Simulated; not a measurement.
# F4Ni2, PBE with spin-orbit coupling: a self-consistent calculation at fixed positions

Program: an electronic-structure code (development build), plane waves with its own PAW datasets. The cell is a known structure type with other elements put in, at an estimated volume. It was generated, and needn't be a real material.

## Input

Lengths are in Å, energies in eV and positions fractional. Keys for the starting density, mixing and convergence are left out.

```yaml
crystal:
  lattice:
    - [4.687965, 0.0, 0.0]
    - [0.0, 4.687965, 0.0]
    - [0.0, 0.0, 3.15752]
  atoms:
    - { symbol: F, position: [0.305, 0.305, 0.0] }
    - { symbol: F, position: [0.195, 0.805, 0.5] }
    - { symbol: F, position: [0.695, 0.695, 0.0] }
    - { symbol: F, position: [0.805, 0.195, 0.5] }
    - { symbol: Ni, position: [0.0, 0.0, 0.0], spin: 2, spin_axis: [1.0, 0.0, 0.0] }
    - { symbol: Ni, position: [0.5, 0.5, 0.5], spin: 2, spin_axis: [1.0, 0.0, 0.0] }
kpoints:
  mp_grid: { grid: [4, 4, 6], shift: [0.5, 0.5, 0.0] }
magnetization:
  noncollinear: true
  spin_orbit: true
scf:
  occupations: { method: fermi_dirac }
hamiltonian:
  pseudopotentials: { kind: paw_fr }
  xc: pbe
basis:
  ecutwfc: 420
```

## Result

- Free energy: -14912.6919 eV per cell, -2485.4486 eV per atom (its zero depends on the PAW datasets)
- Energy extrapolated to zero smearing: -14912.6913 eV per cell
- Valence electrons: 64
- k-points at the start of the run: 16
- Spin: spinor wavefunctions
- Total spin moment of the cell: about (0.0, 0.0, 0.0) μB

Electrons near each atom are the smooth valence density's integral over a sphere (radii in Å: F 0.96, Ni 1.38). The spheres may overlap, only waves up to 11 Å⁻¹ are summed, and the values aren't ionic charges. The spin moments are the program's own, under a smooth weight round each atom that overlaps its neighbours', so an atom can show some of a neighbour's spin and they needn't add up to the total.

| Atom | Electrons | Spin moment (x, y, z), μB |
|---|---|---|
| F 1 | 6.72 | 0.00, -0.08, 0.00 |
| F 2 | 6.72 | 0.00, 0.08, 0.00 |
| F 3 | 6.72 | 0.00, -0.08, 0.00 |
| F 4 | 6.72 | 0.00, 0.08, 0.00 |
| Ni 5 | 17.50 | -0.01, 1.60, 0.00 |
| Ni 6 | 17.50 | -0.01, -1.60, 0.00 |

Long-wave Fourier components of the smooth valence density, as its integral over the cell times exp(-iG·r), in electrons:

| h k l | d, Å | Re | Im |
|---|---|---|---|
| 1 1 0 | 3.315 | 30.5 | 0.00 |
| 1 -1 0 | 3.315 | 30.5 | 0.00 |
| 0 1 1 | 2.619 | 18.3 | 0.00 |
| 0 1 -1 | 2.619 | 18.3 | 0.00 |
| 1 0 1 | 2.619 | 18.3 | 0.00 |
| 1 0 -1 | 2.619 | 18.3 | 0.00 |
| 0 2 0 | 2.344 | 9.32 | 0.00 |
| 2 0 0 | 2.344 | 9.32 | 0.00 |
| 1 1 1 | 2.286 | -16.0 | 0.00 |
| 1 1 -1 | 2.286 | -16.0 | 0.00 |
| 1 -1 1 | 2.286 | 16.0 | 0.00 |
| 1 -1 -1 | 2.286 | 16.0 | 0.00 |
| 1 2 0 | 2.096 | 10.0 | 0.00 |
| 1 -2 0 | 2.096 | -10.0 | 0.00 |

This state isn't known to be the ground state.
